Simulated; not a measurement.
# BaSm2CoO5, PBE: a self-consistent calculation at fixed positions

Program: an electronic-structure code (development build), plane waves with its own PAW datasets. The cell is disordered. It was generated, and needn't be a real material.

## Input

Lengths are in Å, energies in eV and positions fractional. Keys for the starting density, mixing and convergence are left out.

```yaml
crystal:
  lattice:
    - [4.891779, -0.021359, 0.231141]
    - [-1.28162, 5.764304, -0.178565]
    - [0.245175, 0.365764, 4.706661]
  atoms:
    - { symbol: Ba, position: [0.241567, 0.75234, 0.441239] }
    - { symbol: Sm, position: [0.882573, 0.036668, 0.087234] }
    - { symbol: Sm, position: [0.463729, 0.355798, 0.086921] }
    - { symbol: Co, position: [0.760489, 0.921072, 0.610728] }
    - { symbol: O, position: [0.291266, 0.682256, 0.937932] }
    - { symbol: O, position: [0.752422, 0.628763, 0.339814] }
    - { symbol: O, position: [0.222352, 0.145391, 0.67556] }
    - { symbol: O, position: [0.546678, 0.182574, 0.529848] }
    - { symbol: O, position: [0.617267, 0.588299, 0.665023] }
kpoints:
  mp_grid: { grid: [4, 3, 4], shift: [0.0, 0.0, 0.5] }
magnetization:
  spin_polarized: false
scf:
  occupations: { method: fermi_dirac }
  lower_state_search: "off"
hamiltonian:
  pseudopotentials: { kind: paw }
  xc: pbe
basis:
  ecutwfc: 420
```

## Result

- Free energy: -30387.8957 eV per cell, -3376.4329 eV per atom (its zero depends on the PAW datasets)
- Energy extrapolated to zero smearing: -30387.2362 eV per cell
- Valence electrons: 89
- k-points at the start of the run: 24
- Spin: not polarised

Electrons near each atom are the smooth valence density's integral over a sphere (radii in Å: Ba 1.40, Sm 1.40, Co 1.39, O 0.95). The spheres may overlap, only waves up to 11 Å⁻¹ are summed, and the values aren't ionic charges.

| Atom | Electrons |
|---|---|
| Ba 1 | 7.69 |
| Sm 2 | 14.04 |
| Sm 3 | 13.87 |
| Co 4 | 17.10 |
| O 5 | 5.59 |
| O 6 | 5.65 |
| O 7 | 5.55 |
| O 8 | 5.56 |
| O 9 | 5.60 |

Long-wave Fourier components of the smooth valence density, as its integral over the cell times exp(-iG·r), in electrons:

| h k l | d, Å | Re | Im |
|---|---|---|---|
| 0 1 0 | 5.750 | 13.3 | 3.99 |
| 1 0 0 | 4.746 | -10.9 | 13.9 |
| 0 0 1 | 4.696 | -4.91 | 2.75 |
| 1 -1 0 | 4.152 | 22.9 | 6.58 |
| 0 1 1 | 3.745 | -12.3 | -4.03 |
| 0 1 -1 | 3.539 | -3.06 | -18.1 |
| 1 0 1 | 3.536 | 1.00 | -12.3 |
| 1 1 0 | 3.310 | 9.98 | 19.9 |
| 1 -1 1 | 3.197 | -4.18 | 4.76 |
| 1 0 -1 | 3.170 | 2.47 | -8.54 |
| 1 -1 -1 | 3.031 | 8.95 | 0.15 |
| 0 2 0 | 2.875 | 3.99 | -3.93 |
| 1 1 1 | 2.856 | 18.7 | -4.64 |
| 1 -2 0 | 2.751 | 14.7 | 22.7 |

This state isn't known to be the ground state.
